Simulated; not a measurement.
# Au8Ba4P16, a composed functional: a self-consistent calculation at fixed positions

Program: an electronic-structure code (development build), plane waves with its own PAW datasets. The cell is strained, with displaced atoms. It was generated, and needn't be a real material.

## Input

Lengths are in Å, energies in eV and positions fractional. Keys for the starting density, mixing and convergence are left out.

```yaml
crystal:
  lattice:
    - [-6.599208, -0.179163, 0.029831]
    - [3.249611, -0.141842, 11.028743]
    - [0.243764, 8.818664, -0.18788]
  atoms:
    - { symbol: Au, position: [0.151718, 0.56573, 0.157094] }
    - { symbol: Au, position: [0.674312, 0.587097, 0.600561] }
    - { symbol: Au, position: [0.332215, 0.91189, 0.622328] }
    - { symbol: Au, position: [0.833304, 0.916154, 0.093822] }
    - { symbol: Au, position: [0.347723, 0.427511, 0.372179] }
    - { symbol: Au, position: [0.892939, 0.419551, 0.907676] }
    - { symbol: Au, position: [0.150044, 0.076943, 0.88457] }
    - { symbol: Au, position: [0.631462, 0.079531, 0.376586] }
    - { symbol: Ba, position: [0.981856, 0.24132, 0.136434] }
    - { symbol: Ba, position: [0.512461, 0.253824, 0.621073] }
    - { symbol: Ba, position: [0.025577, 0.767941, 0.897476] }
    - { symbol: Ba, position: [0.494288, 0.740603, 0.376585] }
    - { symbol: P, position: [0.319661, 0.58973, 0.7471] }
    - { symbol: P, position: [0.864062, 0.588136, 0.25019] }
    - { symbol: P, position: [0.479729, 0.578227, 0.001144] }
    - { symbol: P, position: [0.990906, 0.587826, 0.52372] }
    - { symbol: P, position: [0.022675, 0.901587, 0.498512] }
    - { symbol: P, position: [0.469901, 0.907462, 0.990295] }
    - { symbol: P, position: [0.131156, 0.919607, 0.240427] }
    - { symbol: P, position: [0.625447, 0.905556, 0.74904] }
    - { symbol: P, position: [0.137834, 0.427181, 0.726816] }
    - { symbol: P, position: [0.64027, 0.397779, 0.245523] }
    - { symbol: P, position: [0.998705, 0.411778, 0.505828] }
    - { symbol: P, position: [0.522617, 0.412437, 0.004563] }
    - { symbol: P, position: [0.479968, 0.091711, 0.990425] }
    - { symbol: P, position: [0.970262, 0.084783, 0.487352] }
    - { symbol: P, position: [0.374864, 0.104533, 0.255746] }
    - { symbol: P, position: [0.835994, 0.090048, 0.741268] }
kpoints:
  mp_grid: { grid: [3, 2, 2], shift: [0.5, 0.5, 0.5] }
magnetization:
  spin_polarized: false
scf:
  occupations: { method: gaussian, width: 0.0166 }
  lower_state_search: "off"
hamiltonian:
  pseudopotentials: { kind: paw }
  xc: { exchange: r2scan, correlation: pbe }
basis:
  ecutwfc: 500
```

## Result

- Free energy: -141305.0559 eV per cell, -5046.6091 eV per atom (its zero depends on the PAW datasets)
- Energy extrapolated to zero smearing: -141305.0559 eV per cell
- Valence electrons: 272
- k-points at the start of the run: 6
- Spin: not polarised

Electrons near each atom are the smooth valence density's integral over a sphere (radii in Å: Au 1.40, Ba 1.40, P 1.39). The spheres may overlap, only waves up to 11 Å⁻¹ are summed, and the values aren't ionic charges.

| Atom | Electrons |
|---|---|
| Au 1 | 18.07 |
| Au 2 | 17.97 |
| Au 3 | 18.21 |
| Au 4 | 18.01 |
| Au 5 | 17.92 |
| Au 6 | 17.96 |
| Au 7 | 18.03 |
| Au 8 | 18.28 |
| Ba 9 | 7.34 |
| Ba 10 | 7.31 |
| Ba 11 | 7.37 |
| Ba 12 | 7.34 |
| P 13 | 4.87 |
| P 14 | 4.81 |
| P 15 | 4.76 |
| P 16 | 5.00 |
| P 17 | 4.79 |
| P 18 | 4.77 |
| P 19 | 4.71 |
| P 20 | 4.90 |
| P 21 | 5.37 |
| P 22 | 4.72 |
| P 23 | 5.03 |
| P 24 | 4.88 |
| P 25 | 4.85 |
| P 26 | 4.64 |
| P 27 | 5.18 |
| P 28 | 4.65 |

Long-wave Fourier components of the smooth valence density, as its integral over the cell times exp(-iG·r), in electrons:

| h k l | d, Å | Re | Im |
|---|---|---|---|
| 0 1 0 | 11.036 | -1.11 | 1.17 |
| 0 0 1 | 8.803 | 0.05 | -6.18 |
| 0 1 -1 | 7.027 | 9.30 | -11.8 |
| 0 1 1 | 6.745 | 1.59 | 5.06 |
| 1 0 0 | 6.329 | 4.17 | -4.24 |
| 1 -1 0 | 6.303 | -7.39 | 1.82 |
| 0 2 0 | 5.518 | 68.5 | 2.14 |
| 1 0 -1 | 5.303 | 44.1 | -4.12 |
| 1 -1 -1 | 5.225 | -25.1 | 4.29 |
| 1 -1 1 | 5.030 | 28.5 | 3.99 |
| 1 0 1 | 4.989 | 46.2 | 4.93 |
| 1 1 0 | 4.927 | -4.34 | 1.77 |
| 1 -2 0 | 4.892 | 0.62 | -11.3 |
| 0 2 -1 | 4.766 | 6.68 | 13.5 |

This state isn't known to be the ground state.
